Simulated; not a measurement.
# K2OsO2Cl4, a composed functional: a self-consistent calculation at fixed positions

Program: an electronic-structure code (development build), plane waves with its own PAW datasets. The cell is a slab in vacuum. It was generated, and needn't be a real material.

## Input

Lengths are in Å, energies in eV and positions fractional. Keys for the starting density, mixing and convergence are left out.

```yaml
crystal:
  lattice:
    - [6.57229, 0.0, 0.0]
    - [-2.894304, 5.890743, 0.0]
    - [0.0, 0.0, 16.369754]
  atoms:
    - { symbol: K, position: [0.151723, 0.842981, 0.082773] }
    - { symbol: K, position: [0.451568, 0.516896, 0.249183] }
    - { symbol: Os, position: [0.785705, 0.163692, 0.166111] }
    - { symbol: O, position: [0.92302, 0.062914, 0.233677] }
    - { symbol: O, position: [0.680298, 0.307813, 0.097336] }
    - { symbol: Cl, position: [0.937875, 0.510258, 0.248409] }
    - { symbol: Cl, position: [0.475078, 0.043239, 0.24919] }
    - { symbol: Cl, position: [0.652622, 0.862007, 0.086623] }
    - { symbol: Cl, position: [0.124113, 0.331503, 0.086666] }
kpoints:
  mp_grid: { grid: [3, 3, 1], shift: [0.0, 0.5, 0.0] }
magnetization:
  spin_polarized: false
scf:
  occupations: { method: fermi_dirac, width: 0.0142 }
  lower_state_search: "off"
hamiltonian:
  pseudopotentials: { kind: paw }
  xc: { exchange: { slater: 0.71, rpbe: 0.29 }, correlation: pbe }
basis:
  ecutwfc: 420
```

## Result

- Free energy: -19409.1746 eV per cell, -2156.5750 eV per atom (its zero depends on the PAW datasets)
- Energy extrapolated to zero smearing: -19409.1746 eV per cell
- Valence electrons: 74
- k-points at the start of the run: 5
- Spin: not polarised

Electrons near each atom are the smooth valence density's integral over a sphere (radii in Å: K 1.40, Os 1.40, O 0.95, Cl 1.28). The spheres may overlap, only waves up to 11 Å⁻¹ are summed, and the values aren't ionic charges.

| Atom | Electrons |
|---|---|
| K 1 | 7.78 |
| K 2 | 7.79 |
| Os 3 | 15.95 |
| O 4 | 5.64 |
| O 5 | 5.57 |
| Cl 6 | 6.20 |
| Cl 7 | 6.27 |
| Cl 8 | 6.34 |
| Cl 9 | 6.22 |

Long-wave Fourier components of the smooth valence density, as its integral over the cell times exp(-iG·r), in electrons:

| h k l | d, Å | Re | Im |
|---|---|---|---|
| 0 0 1 | 16.370 | 32.8 | -56.7 |
| 0 0 2 | 8.185 | -21.8 | -38.0 |
| 1 0 0 | 5.899 | 3.32 | 14.6 |
| 0 1 0 | 5.891 | 7.46 | -13.9 |
| 1 -1 0 | 5.575 | -13.3 | 11.7 |
| 1 0 1 | 5.549 | 17.3 | 4.90 |
| 1 0 -1 | 5.549 | -8.75 | 7.65 |
| 0 1 1 | 5.543 | -6.16 | -10.3 |
| 0 1 -1 | 5.543 | 18.9 | -0.67 |
| 0 0 3 | 5.457 | -17.2 | -0.19 |
| 1 -1 1 | 5.277 | 2.82 | 15.6 |
| 1 -1 -1 | 5.277 | -17.0 | -4.92 |
| 1 0 2 | 4.785 | 13.5 | -13.5 |
| 1 0 -2 | 4.785 | -8.80 | -3.16 |

This state isn't known to be the ground state.
